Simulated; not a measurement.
# Nb2Cr4, PBE0: a self-consistent calculation at fixed positions

Program: an electronic-structure code (development build), plane waves with its own PAW datasets. The cell is strained, with displaced atoms. It was generated, and needn't be a real material.

## Input

Lengths are in Å, energies in eV and positions fractional. Keys for the starting density, mixing and convergence are left out.

```yaml
crystal:
  lattice:
    - [0.170877, 3.391396, 3.49511]
    - [3.569957, 0.027705, 3.638283]
    - [3.528307, 3.492917, 0.069356]
  atoms:
    - { symbol: Nb, position: [0.976827, 0.015673, 0.00576] }
    - { symbol: Nb, position: [0.184694, 0.296702, 0.282284] }
    - { symbol: Cr, position: [0.623518, 0.619531, 0.617723] }
    - { symbol: Cr, position: [0.129516, 0.571131, 0.659361] }
    - { symbol: Cr, position: [0.651661, 0.691163, 0.058461] }
    - { symbol: Cr, position: [0.642553, 0.18452, 0.58645] }
kpoints:
  mp_grid: { grid: [3, 3, 3], shift: [0, 0, 0] }
magnetization:
  spin_polarized: false
scf:
  occupations: { method: fermi_dirac, width: 0.0416 }
hamiltonian:
  pseudopotentials: { kind: paw }
  xc: pbe0
basis:
  ecutwfc: 420
```

## Result

The hybrid ran on the mesh above. Its free energy and density were then corrected to a 5×5×5 mesh, by adding the change that a PBE run showed between the two meshes.

- Free energy: -22609.0421 eV per cell, -3768.1737 eV per atom (its zero depends on the PAW datasets)
- Valence electrons: 82
- k-points at the start of the run: 14
- Spin: not polarised

Electrons near each atom are the smooth valence density's integral over a sphere (radii in Å: Nb 1.40, Cr 1.40). The spheres may overlap, only waves up to 11 Å⁻¹ are summed, and the values aren't ionic charges.

| Atom | Electrons |
|---|---|
| Nb 1 | 11.34 |
| Nb 2 | 11.49 |
| Cr 3 | 14.04 |
| Cr 4 | 14.22 |
| Cr 5 | 14.04 |
| Cr 6 | 14.17 |

Long-wave Fourier components of the smooth valence density, as its integral over the cell times exp(-iG·r), in electrons:

| h k l | d, Å | Re | Im |
|---|---|---|---|
| 1 1 1 | 4.112 | -8.86 | -3.23 |
| 0 1 0 | 4.066 | -11.5 | 3.13 |
| 0 0 1 | 4.008 | -6.24 | 9.55 |
| 1 0 0 | 3.852 | -1.42 | 10.5 |
| 1 1 0 | 3.526 | -3.59 | -0.51 |
| 0 1 1 | 3.457 | 4.30 | 2.74 |
| 1 0 1 | 3.426 | 1.97 | -1.30 |
| 1 2 1 | 2.548 | 10.0 | 0.21 |
| 0 1 -1 | 2.486 | 13.5 | 14.1 |
| 1 1 2 | 2.482 | 10.6 | -5.83 |
| 2 1 1 | 2.429 | 8.99 | -4.24 |
| 1 0 -1 | 2.396 | 9.87 | 3.69 |
| 1 -1 0 | 2.388 | 9.06 | 6.80 |
| 1 2 0 | 2.160 | 22.6 | 0.26 |

This state isn't known to be the ground state.
